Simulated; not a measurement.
# O6Tm2La, a composed functional: a self-consistent calculation at fixed positions

Program: an electronic-structure code (development build), plane waves with its own PAW datasets. The cell is a slab in vacuum. It was generated, and needn't be a real material.

## Input

Lengths are in Å, energies in eV and positions fractional. Keys for the starting density, mixing and convergence are left out.

```yaml
crystal:
  lattice:
    - [10.67603, 0.0, 0.0]
    - [0.780291, -3.913927, 0.0]
    - [0.0, 0.0, 15.437299]
  atoms:
    - { symbol: O, position: [0.668786, 0.707821, 0.024883] }
    - { symbol: O, position: [0.347183, 0.389429, 0.020735] }
    - { symbol: O, position: [0.03634, 0.017676, 0.177199] }
    - { symbol: O, position: [0.099997, 0.495443, 0.082267] }
    - { symbol: Tm, position: [0.407273, 0.838081, 0.092016] }
    - { symbol: Tm, position: [0.732198, 0.697029, 0.165959] }
    - { symbol: O, position: [0.314679, 0.377033, 0.188438] }
    - { symbol: O, position: [0.827769, 0.128937, 0.066283] }
    - { symbol: La, position: [0.013846, 0.028638, 0.023657] }
kpoints:
  mp_grid: { grid: [2, 5, 1], shift: [0.5, 0.5, 0.0] }
magnetization:
  spin_polarized: false
scf:
  occupations: { method: fermi_dirac, width: 0.0112 }
  lower_state_search: "off"
hamiltonian:
  pseudopotentials: { kind: paw }
  xc: { exchange: pbe, correlation: pbe }
basis:
  ecutwfc: 420
```

## Result

- Free energy: -35468.2881 eV per cell, -3940.9209 eV per atom (its zero depends on the PAW datasets)
- Energy extrapolated to zero smearing: -35468.2738 eV per cell
- Valence electrons: 93
- k-points at the start of the run: 5
- Spin: not polarised

Electrons near each atom are the smooth valence density's integral over a sphere (radii in Å: O 0.95, Tm 1.40, La 1.40). The spheres may overlap, only waves up to 11 Å⁻¹ are summed, and the values aren't ionic charges.

| Atom | Electrons |
|---|---|
| O 1 | 5.33 |
| O 2 | 5.39 |
| O 3 | 5.26 |
| O 4 | 5.42 |
| Tm 5 | 20.63 |
| Tm 6 | 20.75 |
| O 7 | 5.26 |
| O 8 | 5.56 |
| La 9 | 8.49 |

Long-wave Fourier components of the smooth valence density, as its integral over the cell times exp(-iG·r), in electrons:

| h k l | d, Å | Re | Im |
|---|---|---|---|
| 0 0 1 | 15.437 | 67.9 | -51.3 |
| 1 0 0 | 10.470 | -6.31 | 3.91 |
| 1 0 1 | 8.665 | 0.84 | 4.25 |
| 1 0 -1 | 8.665 | -10.9 | -4.95 |
| 0 0 2 | 7.719 | 17.3 | -61.9 |
| 1 0 2 | 6.213 | 2.25 | -0.51 |
| 1 0 -2 | 6.213 | -5.24 | -16.1 |
| 2 0 0 | 5.235 | -9.18 | 13.7 |
| 0 0 3 | 5.146 | -14.4 | -35.0 |
| 2 0 1 | 4.958 | 4.98 | 23.0 |
| 2 0 -1 | 4.958 | -8.18 | 0.86 |
| 1 0 3 | 4.618 | -2.62 | -2.06 |
| 1 0 -3 | 4.618 | 9.29 | -18.7 |
| 2 0 2 | 4.332 | 23.3 | 15.3 |

This state isn't known to be the ground state.
